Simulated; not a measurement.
# B4O12V4, PBE +U: a self-consistent calculation at fixed positions

Program: an electronic-structure code (development build), plane waves with its own PAW datasets. The cell matches entry 2310095 of the Crystallography Open Database, at 1.025 times its volume per atom.

## Input

Lengths are in Å, energies in eV and positions fractional. Keys for the starting density, mixing and convergence are left out.

```yaml
crystal:
  lattice:
    - [2.3052352, 1.33092676, 4.81244187]
    - [-4.6104704, 2.66185352, 9.62488374]
    - [0.0, -2.66185352, 4.81244187]
  atoms:
    - { symbol: B, position: [0.25, 0.125, 0.25] }
    - { symbol: B, position: [0.25, 0.625, 0.25] }
    - { symbol: B, position: [0.75, 0.375, 0.75] }
    - { symbol: B, position: [0.75, 0.875, 0.75] }
    - { symbol: O, position: [0.95, 0.125, 0.55] }
    - { symbol: O, position: [0.95, 0.625, 0.55] }
    - { symbol: O, position: [0.55, 0.475, 0.25] }
    - { symbol: O, position: [0.55, 0.975, 0.25] }
    - { symbol: O, position: [0.25, 0.275, 0.95] }
    - { symbol: O, position: [0.25, 0.775, 0.95] }
    - { symbol: O, position: [0.05, 0.375, 0.45] }
    - { symbol: O, position: [0.05, 0.875, 0.45] }
    - { symbol: O, position: [0.45, 0.025, 0.75] }
    - { symbol: O, position: [0.45, 0.525, 0.75] }
    - { symbol: O, position: [0.75, 0.225, 0.05] }
    - { symbol: O, position: [0.75, 0.725, 0.05] }
    - { symbol: V, position: [0.0, 0.0, 0.0] }
    - { symbol: V, position: [0.0, 0.5, 0.0] }
    - { symbol: V, position: [0.5, 0.25, 0.5] }
    - { symbol: V, position: [0.5, 0.75, 0.5] }
kpoints:
  mp_grid: { grid: [5, 3, 5], shift: [0.0, 0.5, 0.0] }
magnetization:
  spin_polarized: true
scf:
  occupations: { method: fermi_dirac }
hamiltonian:
  pseudopotentials: { kind: paw }
  xc: pbe
  hubbard:
    projectors: all-electron-ortho-atomic
    sites:
      - { species: V, l: d, u_eff: 3.08 }
      - { species: O, l: p, u_eff: 2.87 }
basis:
  ecutwfc: 420
```

## Result

- Free energy: -19078.1025 eV per cell, -953.9051 eV per atom (its zero depends on the PAW datasets)
- Energy extrapolated to zero smearing: -19078.1025 eV per cell
- Valence electrons: 136
- k-points at the start of the run: 24
- Spin: collinear
- Total spin moment of the cell: about 8.0 μB

Electrons near each atom are the smooth valence density's integral over a sphere (radii in Å: B 1.15, O 0.95, V 1.40). The spheres may overlap, only waves up to 11 Å⁻¹ are summed, and the values aren't ionic charges. The spin moments are the program's own, from other spheres that don't overlap.

| Atom | Electrons | Spin moment, μB |
|---|---|---|
| B 1 | 5.22 | 0.01 |
| B 2 | 5.22 | 0.01 |
| B 3 | 5.22 | 0.01 |
| B 4 | 5.22 | 0.01 |
| O 5 | 5.97 | -0.01 |
| O 6 | 5.97 | -0.01 |
| O 7 | 5.97 | -0.01 |
| O 8 | 5.97 | -0.01 |
| O 9 | 5.97 | -0.01 |
| O 10 | 5.97 | -0.01 |
| O 11 | 5.97 | -0.01 |
| O 12 | 5.97 | -0.01 |
| O 13 | 5.97 | -0.01 |
| O 14 | 5.97 | -0.01 |
| O 15 | 5.97 | -0.01 |
| O 16 | 5.97 | -0.01 |
| V 17 | 12.59 | 1.59 |
| V 18 | 12.59 | 1.59 |
| V 19 | 12.59 | 1.59 |
| V 20 | 12.59 | 1.59 |

Long-wave Fourier components of the smooth valence density, as its integral over the cell times exp(-iG·r), in electrons:

| h k l | d, Å | Re | Im |
|---|---|---|---|
| 1 0 1 | 3.494 | 22.8 | 0.00 |
| 0 2 1 | 3.494 | 22.8 | 0.00 |
| 1 2 0 | 3.494 | 22.8 | 0.00 |
| 1 4 1 | 2.678 | 40.4 | 0.00 |
| 1 2 2 | 2.678 | 40.4 | 0.00 |
| 2 2 1 | 2.678 | 40.4 | 0.00 |
| 2 4 2 | 2.406 | -21.3 | 0.00 |
| 0 2 -1 | 2.305 | 7.91 | 0.00 |
| 1 -2 0 | 2.305 | 7.91 | 0.00 |
| 1 0 -1 | 2.305 | 7.91 | 0.00 |
| 0 4 1 | 2.079 | 32.3 | 0.00 |
| 1 4 0 | 2.079 | -32.3 | 0.00 |
| 1 0 2 | 2.079 | 32.3 | 0.00 |
| 2 0 1 | 2.079 | -32.3 | 0.00 |

This state isn't known to be the ground state.
